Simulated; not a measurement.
# AuF5Mn, r2SCAN: a self-consistent calculation at fixed positions

Program: an electronic-structure code (development build), plane waves with its own PAW datasets. The cell is a known structure type with other elements put in, at an estimated volume. It was generated, and needn't be a real material.

## Input

Lengths are in Å, energies in eV and positions fractional. Keys for the starting density, mixing and convergence are left out.

```yaml
crystal:
  lattice:
    - [5.48080542, 0.0, 0.0]
    - [0.03182956, 4.92925974, 0.0]
    - [-0.55956537, -1.10612087, 3.45435313]
  atoms:
    - { symbol: Au, position: [0.0, 0.0, 0.0] }
    - { symbol: F, position: [0.1389, 0.2717, 0.8031] }
    - { symbol: F, position: [0.8611, 0.7283, 0.1969] }
    - { symbol: F, position: [0.5, 0.5, 0.5] }
    - { symbol: F, position: [0.686, 0.1416, 0.8871] }
    - { symbol: F, position: [0.314, 0.8584, 0.1129] }
    - { symbol: Mn, position: [0.5, 0.5, 0.0] }
kpoints:
  mp_grid: { grid: [4, 4, 5], shift: [0.5, 0.5, 0.5] }
magnetization:
  spin_polarized: false
scf:
  occupations: { method: fermi_dirac }
  lower_state_search: "off"
hamiltonian:
  pseudopotentials: { kind: paw }
  xc: r2scan
basis:
  ecutwfc: 500
```

## Result

- Free energy: -21111.9849 eV per cell, -3015.9978 eV per atom (its zero depends on the PAW datasets)
- Energy extrapolated to zero smearing: -21111.9074 eV per cell
- Valence electrons: 69
- k-points at the start of the run: 40
- Spin: not polarised

Electrons near each atom are the smooth valence density's integral over a sphere (radii in Å: Au 1.40, F 0.96, Mn 1.40). The spheres may overlap, only waves up to 11 Å⁻¹ are summed, and the values aren't ionic charges.

| Atom | Electrons |
|---|---|
| Au 1 | 18.47 |
| F 2 | 6.75 |
| F 3 | 6.75 |
| F 4 | 6.81 |
| F 5 | 6.79 |
| F 6 | 6.79 |
| Mn 7 | 14.95 |

Long-wave Fourier components of the smooth valence density, as its integral over the cell times exp(-iG·r), in electrons:

| h k l | d, Å | Re | Im |
|---|---|---|---|
| 1 0 0 | 5.412 | -0.29 | 0.00 |
| 0 1 0 | 4.694 | 2.59 | 0.00 |
| 1 -1 0 | 3.623 | 27.0 | 0.00 |
| 1 1 0 | 3.475 | 25.4 | 0.00 |
| 0 0 1 | 3.454 | 30.6 | 0.00 |
| 0 1 -1 | 3.305 | -4.13 | 0.00 |
| 1 0 -1 | 3.146 | 4.68 | 0.00 |
| 1 1 -1 | 2.986 | 18.0 | 0.00 |
| 1 0 1 | 2.723 | 6.37 | 0.00 |
| 2 0 0 | 2.706 | 16.6 | 0.00 |
| 1 -1 1 | 2.679 | 0.77 | 0.00 |
| 0 1 1 | 2.449 | 22.9 | 0.00 |
| 2 -1 0 | 2.388 | 6.32 | 0.00 |
| 1 -1 -1 | 2.352 | 16.3 | 0.00 |

This state isn't known to be the ground state.
